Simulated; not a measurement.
# IrMn3NH, r2SCAN0: a self-consistent calculation at fixed positions

Program: an electronic-structure code (development build), plane waves with its own PAW datasets. The cell is a crystal's, with a point defect. It was generated, and needn't be a real material.

## Input

Lengths are in Å, energies in eV and positions fractional. Keys for the starting density, mixing and convergence are left out.

```yaml
crystal:
  lattice:
    - [4.035731, 0.06888, -0.133827]
    - [0.06888, 3.969648, -0.058822]
    - [-0.133827, -0.058822, 4.045456]
  atoms:
    - { symbol: Ir, position: [0.019431, 0.986826, 0.997064], spin: 1.0 }
    - { symbol: Mn, position: [0.003646, 0.501243, 0.499807], spin: 4.5 }
    - { symbol: Mn, position: [0.506576, 0.014305, 0.49783], spin: -4.5 }
    - { symbol: Mn, position: [0.521175, 0.495688, 0.99441], spin: 4.5 }
    - { symbol: "N", position: [0.510647, 0.495552, 0.489477], spin: 0.0 }
    - { symbol: H, position: [0.477908, 0.968118, 0.960014], spin: 0.0 }
kpoints:
  mp_grid: { grid: [3, 3, 3], shift: [0, 0, 0] }
magnetization:
  spin_polarized: true
scf:
  occupations: { method: methfessel_paxton, width: 0.0168 }
hamiltonian:
  pseudopotentials: { kind: paw }
  xc: r2scan0
basis:
  ecutwfc: 500
```

## Result

The hybrid ran on the mesh above. Its free energy and density were then corrected to a 5×5×5 mesh, by adding the change that an r2SCAN run showed between the two meshes.

- Free energy: -24054.9295 eV per cell, -4009.1549 eV per atom (its zero depends on the PAW datasets)
- Valence electrons: 68
- k-points at the start of the run: 14
- Spin: collinear
- Total spin moment of the cell: about 4.0 μB

Electrons near each atom are the smooth valence density's integral over a sphere (radii in Å: Ir 1.40, Mn 1.40, N 1.02, H 0.66). The spheres may overlap, only waves up to 11 Å⁻¹ are summed, and the values aren't ionic charges. The spin moments are the program's own, from other spheres that don't overlap.

| Atom | Electrons | Spin moment, μB |
|---|---|---|
| Ir 1 | 16.12 | 0.07 |
| Mn 2 | 14.58 | 3.60 |
| Mn 3 | 14.76 | -3.51 |
| Mn 4 | 14.68 | 3.48 |
| N 5 | 5.18 | -0.09 |
| H 6 | 0.69 | -0.01 |

Long-wave Fourier components of the smooth valence density, as its integral over the cell times exp(-iG·r), in electrons:

| h k l | d, Å | Re | Im |
|---|---|---|---|
| 0 0 1 | 4.038 | -2.65 | 0.40 |
| 1 0 0 | 4.027 | -4.04 | 0.42 |
| 0 1 0 | 3.967 | -2.80 | -0.22 |
| 1 0 -1 | 2.950 | 2.43 | -0.38 |
| 1 1 0 | 2.874 | 2.30 | -0.17 |
| 0 1 -1 | 2.870 | 3.39 | 1.49 |
| 0 1 1 | 2.791 | 3.08 | 1.60 |
| 1 -1 0 | 2.781 | 1.69 | -4.08 |
| 1 0 1 | 2.763 | 2.02 | -0.29 |
| 1 1 -1 | 2.419 | 30.9 | -3.04 |
| 1 -1 -1 | 2.318 | 29.6 | -2.53 |
| 1 1 1 | 2.271 | 29.3 | -2.36 |
| 1 -1 1 | 2.263 | 29.0 | -1.97 |
| 0 0 2 | 2.019 | 31.1 | 1.47 |

This state isn't known to be the ground state.
